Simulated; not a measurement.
# RuF6Ba, a composed functional: a self-consistent calculation at fixed positions

Program: an electronic-structure code (development build), plane waves with its own PAW datasets. The cell is a known structure type with other elements put in, then strained and with its atoms displaced. It was generated, and needn't be a real material.

## Input

Lengths are in Å, energies in eV and positions fractional. Keys for the starting density, mixing and convergence are left out.

```yaml
crystal:
  lattice:
    - [3.720396, 2.186133, 2.414978]
    - [-3.658093, 2.016411, 2.469346]
    - [-0.115833, -4.35348, 2.57493]
  atoms:
    - { symbol: Ru, position: [0.992397, 0.990772, 0.002307] }
    - { symbol: F, position: [0.218734, 0.326661, 0.954039] }
    - { symbol: F, position: [0.940556, 0.231549, 0.321512] }
    - { symbol: F, position: [0.284311, 0.938621, 0.233286] }
    - { symbol: F, position: [0.737804, 0.676005, 0.035492] }
    - { symbol: F, position: [0.071635, 0.746603, 0.647733] }
    - { symbol: F, position: [0.677621, 0.085906, 0.757643] }
    - { symbol: Ba, position: [0.498062, 0.483388, 0.487997] }
kpoints:
  mp_grid: { grid: [4, 4, 4], shift: [0.5, 0.5, 0.0] }
magnetization:
  spin_polarized: false
scf:
  occupations: { method: gaussian, width: 0.082 }
  lower_state_search: "off"
hamiltonian:
  pseudopotentials: { kind: paw }
  xc:
    exchange: { pbe: { weight: 1.0, kappa: 1.096, mu: 0.1905 } }
    correlation: lda
basis:
  ecutwfc: 420
```

## Result

- Free energy: -16797.4137 eV per cell, -2099.6767 eV per atom (its zero depends on the PAW datasets)
- Energy extrapolated to zero smearing: -16797.3672 eV per cell
- Valence electrons: 68
- k-points at the start of the run: 32
- Spin: not polarised

Electrons near each atom are the smooth valence density's integral over a sphere (radii in Å: Ru 1.40, F 0.96, Ba 1.40). The spheres may overlap, only waves up to 11 Å⁻¹ are summed, and the values aren't ionic charges.

| Atom | Electrons |
|---|---|
| Ru 1 | 15.86 |
| F 2 | 6.74 |
| F 3 | 6.71 |
| F 4 | 6.81 |
| F 5 | 6.75 |
| F 6 | 6.67 |
| F 7 | 6.73 |
| Ba 8 | 7.31 |

Long-wave Fourier components of the smooth valence density, as its integral over the cell times exp(-iG·r), in electrons:

| h k l | d, Å | Re | Im |
|---|---|---|---|
| 0 0 1 | 4.976 | 13.2 | -0.78 |
| 1 0 0 | 4.835 | 14.8 | -0.31 |
| 0 1 0 | 4.782 | 12.6 | -0.72 |
| 1 0 -1 | 3.788 | 14.7 | 2.47 |
| 1 -1 0 | 3.686 | 13.1 | -0.26 |
| 0 1 -1 | 3.641 | 13.0 | 1.37 |
| 0 1 1 | 3.282 | 7.44 | -0.83 |
| 1 0 1 | 3.217 | 4.94 | -0.45 |
| 1 1 0 | 3.172 | 9.81 | 0.42 |
| 1 -1 -1 | 3.026 | 16.7 | 4.43 |
| 1 1 -1 | 2.916 | 13.9 | -0.09 |
| 1 -1 1 | 2.902 | 16.1 | -0.79 |
| 0 0 2 | 2.488 | 4.55 | -0.76 |
| 1 1 1 | 2.485 | -23.1 | -3.19 |

This state isn't known to be the ground state.
